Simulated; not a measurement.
# Ba3Zn2As4, PBE: a self-consistent calculation at fixed positions

Program: an electronic-structure code (development build), plane waves with its own PAW datasets. The cell is strained, with displaced atoms. It was generated, and needn't be a real material.

## Input

Lengths are in Å, energies in eV and positions fractional. Keys for the starting density, mixing and convergence are left out.

```yaml
crystal:
  lattice:
    - [-0.112265, 4.454452, 0.028493]
    - [8.457765, -2.438366, -0.083123]
    - [2.875333, -0.112991, -6.991043]
  atoms:
    - { symbol: Ba, position: [0.092552, 0.312851, 0.4226] }
    - { symbol: Ba, position: [0.832736, 0.702666, 0.565426] }
    - { symbol: Ba, position: [0.986254, 0.003797, 0.004038] }
    - { symbol: Zn, position: [0.402057, 0.694288, 0.976787] }
    - { symbol: Zn, position: [0.629939, 0.344635, 0.023139] }
    - { symbol: As, position: [0.199496, 0.411563, 0.814102] }
    - { symbol: As, position: [0.794884, 0.609663, 0.148986] }
    - { symbol: As, position: [0.471522, 0.958937, 0.687528] }
    - { symbol: As, position: [0.491685, 0.00698, 0.340581] }
kpoints:
  mp_grid: { grid: [4, 3, 3], shift: [0.5, 0.0, 0.5] }
magnetization:
  spin_polarized: false
scf:
  occupations: { method: gaussian, width: 0.0185 }
  lower_state_search: "off"
hamiltonian:
  pseudopotentials: { kind: paw }
  xc: pbe
basis:
  ecutwfc: 420
```

## Result

- Free energy: -43918.0598 eV per cell, -4879.7844 eV per atom (its zero depends on the PAW datasets)
- Energy extrapolated to zero smearing: -43918.0598 eV per cell
- Valence electrons: 114
- k-points at the start of the run: 18
- Spin: not polarised

Electrons near each atom are the smooth valence density's integral over a sphere (radii in Å: Ba 1.40, Zn 1.40, As 1.40). The spheres may overlap, only waves up to 11 Å⁻¹ are summed, and the values aren't ionic charges.

| Atom | Electrons |
|---|---|
| Ba 1 | 7.36 |
| Ba 2 | 7.38 |
| Ba 3 | 7.43 |
| Zn 4 | 11.31 |
| Zn 5 | 11.08 |
| As 6 | 14.06 |
| As 7 | 14.15 |
| As 8 | 14.09 |
| As 9 | 14.00 |

Long-wave Fourier components of the smooth valence density, as its integral over the cell times exp(-iG·r), in electrons:

| h k l | d, Å | Re | Im |
|---|---|---|---|
| 0 1 0 | 7.739 | -2.64 | 5.82 |
| 0 0 1 | 6.967 | 16.5 | 2.04 |
| 0 1 1 | 6.603 | -19.9 | 0.96 |
| 0 1 -1 | 4.399 | -22.4 | 2.56 |
| 1 -1 0 | 4.325 | -10.7 | 2.41 |
| 1 0 0 | 4.230 | -18.5 | 1.10 |
| 0 2 1 | 4.129 | -25.7 | -0.66 |
| 1 -1 -1 | 3.889 | 31.0 | -0.83 |
| 0 2 0 | 3.869 | 15.6 | 6.94 |
| 1 0 1 | 3.778 | 18.3 | 2.41 |
| 0 1 2 | 3.770 | 7.60 | 5.59 |
| 1 -1 1 | 3.492 | -8.83 | -3.48 |
| 0 0 2 | 3.483 | 3.31 | -0.14 |
| 1 -2 -1 | 3.477 | 22.3 | 4.39 |

This state isn't known to be the ground state.
